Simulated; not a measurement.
# Ge4Ca2Cl4, HSE06: a self-consistent calculation at fixed positions

Program: an electronic-structure code (development build), plane waves with its own PAW datasets. The cell is a known structure type with other elements put in, at an estimated volume. It was generated, and needn't be a real material.

## Input

Lengths are in Å, energies in eV and positions fractional. Keys for the starting density, mixing and convergence are left out.

```yaml
crystal:
  lattice:
    - [4.549729, 0.0, 0.0]
    - [0.0, 4.549729, 0.0]
    - [0.0, 0.0, 11.227192]
  atoms:
    - { symbol: Ge, position: [0.25, 0.25, 0.368] }
    - { symbol: Ge, position: [0.75, 0.75, 0.632] }
    - { symbol: Ca, position: [0.25, 0.25, 0.749] }
    - { symbol: Ca, position: [0.75, 0.75, 0.251] }
    - { symbol: Cl, position: [0.25, 0.25, 0.108] }
    - { symbol: Cl, position: [0.75, 0.75, 0.892] }
    - { symbol: Ge, position: [0.75, 0.25, 0.0] }
    - { symbol: Ge, position: [0.25, 0.75, 0.0] }
    - { symbol: Cl, position: [0.75, 0.25, 0.5] }
    - { symbol: Cl, position: [0.25, 0.75, 0.5] }
kpoints:
  mp_grid: { grid: [3, 3, 1], shift: [0, 0, 0] }
magnetization:
  spin_polarized: false
scf:
  occupations: { method: fermi_dirac, width: 0.0943 }
hamiltonian:
  pseudopotentials: { kind: paw }
  xc: hse06
basis:
  ecutwfc: 420
```

## Result

The hybrid ran on the mesh above. Its free energy and density were then corrected to a 4×4×2 mesh, by adding the change that a PBE run showed between the two meshes.

- Free energy: -25136.1566 eV per cell, -2513.6157 eV per atom (its zero depends on the PAW datasets)
- Valence electrons: 104
- k-points at the start of the run: 3
- Spin: not polarised

Electrons near each atom are the smooth valence density's integral over a sphere (radii in Å: Ge 1.40, Ca 1.40, Cl 1.28). The spheres may overlap, only waves up to 11 Å⁻¹ are summed, and the values aren't ionic charges.

| Atom | Electrons |
|---|---|
| Ge 1 | 12.53 |
| Ge 2 | 12.53 |
| Ca 3 | 8.27 |
| Ca 4 | 8.27 |
| Cl 5 | 6.30 |
| Cl 6 | 6.30 |
| Ge 7 | 12.71 |
| Ge 8 | 12.71 |
| Cl 9 | 6.23 |
| Cl 10 | 6.23 |

Long-wave Fourier components of the smooth valence density, as its integral over the cell times exp(-iG·r), in electrons:

| h k l | d, Å | Re | Im |
|---|---|---|---|
| 0 0 1 | 11.227 | 5.72 | 0.00 |
| 0 0 2 | 5.614 | 20.2 | 0.00 |
| 0 1 1 | 4.217 | -8.84 | 0.00 |
| 0 1 -1 | 4.217 | 8.84 | 0.00 |
| 1 0 1 | 4.217 | -8.84 | 0.00 |
| 1 0 -1 | 4.217 | 8.84 | 0.00 |
| 0 0 3 | 3.742 | 25.8 | 0.00 |
| 0 1 2 | 3.535 | 12.5 | 0.00 |
| 0 1 -2 | 3.535 | -12.5 | 0.00 |
| 1 0 2 | 3.535 | 12.5 | 0.00 |
| 1 0 -2 | 3.535 | -12.5 | 0.00 |
| 1 1 0 | 3.217 | -11.3 | 0.00 |
| 1 -1 0 | 3.217 | 11.3 | 0.00 |
| 1 1 1 | 3.093 | 19.7 | 0.00 |

This state isn't known to be the ground state.
